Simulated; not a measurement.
# Al2HgS4, PBEsol: a self-consistent calculation at fixed positions

Program: an electronic-structure code (development build), plane waves with its own PAW datasets. The cell is strained, with displaced atoms. It was generated, and needn't be a real material.

## Input

Lengths are in Å, energies in eV and positions fractional. Keys for the starting density, mixing and convergence are left out.

```yaml
crystal:
  lattice:
    - [-0.152222, 5.326319, 0.093308]
    - [5.54405, -0.152222, 0.051107]
    - [2.648141, 2.499828, -4.941346]
  atoms:
    - { symbol: Al, position: [0.492007, 0.503065, 0.015226] }
    - { symbol: Hg, position: [0.998409, 0.0091, 0.00815] }
    - { symbol: Al, position: [0.749612, 0.23517, 0.516577] }
    - { symbol: S, position: [0.426806, 0.425248, 0.713524] }
    - { symbol: S, position: [0.632669, 0.121889, 0.248426] }
    - { symbol: S, position: [0.895172, 0.843769, 0.720238] }
    - { symbol: S, position: [0.152447, 0.594352, 0.264305] }
kpoints:
  mp_grid: { grid: [4, 4, 4], shift: [0.5, 0.5, 0.0] }
magnetization:
  spin_polarized: false
scf:
  occupations: { method: fermi_dirac }
  lower_state_search: "off"
hamiltonian:
  pseudopotentials: { kind: paw }
  xc: pbesol
basis:
  ecutwfc: 420
```

## Result

- Free energy: -18261.8244 eV per cell, -2608.8321 eV per atom (its zero depends on the PAW datasets)
- Energy extrapolated to zero smearing: -18261.8244 eV per cell
- Valence electrons: 50
- k-points at the start of the run: 32
- Spin: not polarised

Electrons near each atom are the smooth valence density's integral over a sphere (radii in Å: Al 1.40, Hg 1.40, S 1.32). The spheres may overlap, only waves up to 11 Å⁻¹ are summed, and the values aren't ionic charges.

| Atom | Electrons |
|---|---|
| Al 1 | 2.62 |
| Hg 2 | 18.76 |
| Al 3 | 2.36 |
| S 4 | 5.44 |
| S 5 | 5.56 |
| S 6 | 5.39 |
| S 7 | 5.47 |

Long-wave Fourier components of the smooth valence density, as its integral over the cell times exp(-iG·r), in electrons:

| h k l | d, Å | Re | Im |
|---|---|---|---|
| 0 0 1 | 5.011 | 14.3 | -1.01 |
| 0 1 0 | 4.888 | 13.0 | -1.28 |
| 0 1 1 | 4.805 | 13.3 | -1.61 |
| 1 0 0 | 4.768 | 13.9 | 1.89 |
| 1 0 1 | 4.629 | 13.5 | -1.65 |
| 1 -1 0 | 3.948 | 14.9 | 1.58 |
| 1 1 1 | 3.731 | 14.8 | -1.26 |
| 1 -1 -1 | 3.119 | 10.8 | -9.27 |
| 1 -1 1 | 3.083 | 15.0 | 10.9 |
| 1 1 0 | 3.050 | 15.1 | 9.77 |
| 1 1 2 | 2.939 | 13.1 | -11.8 |
| 0 1 -1 | 2.886 | 13.3 | 0.46 |
| 1 0 -1 | 2.875 | 12.3 | 0.59 |
| 0 1 2 | 2.835 | 12.3 | -2.49 |

This state isn't known to be the ground state.
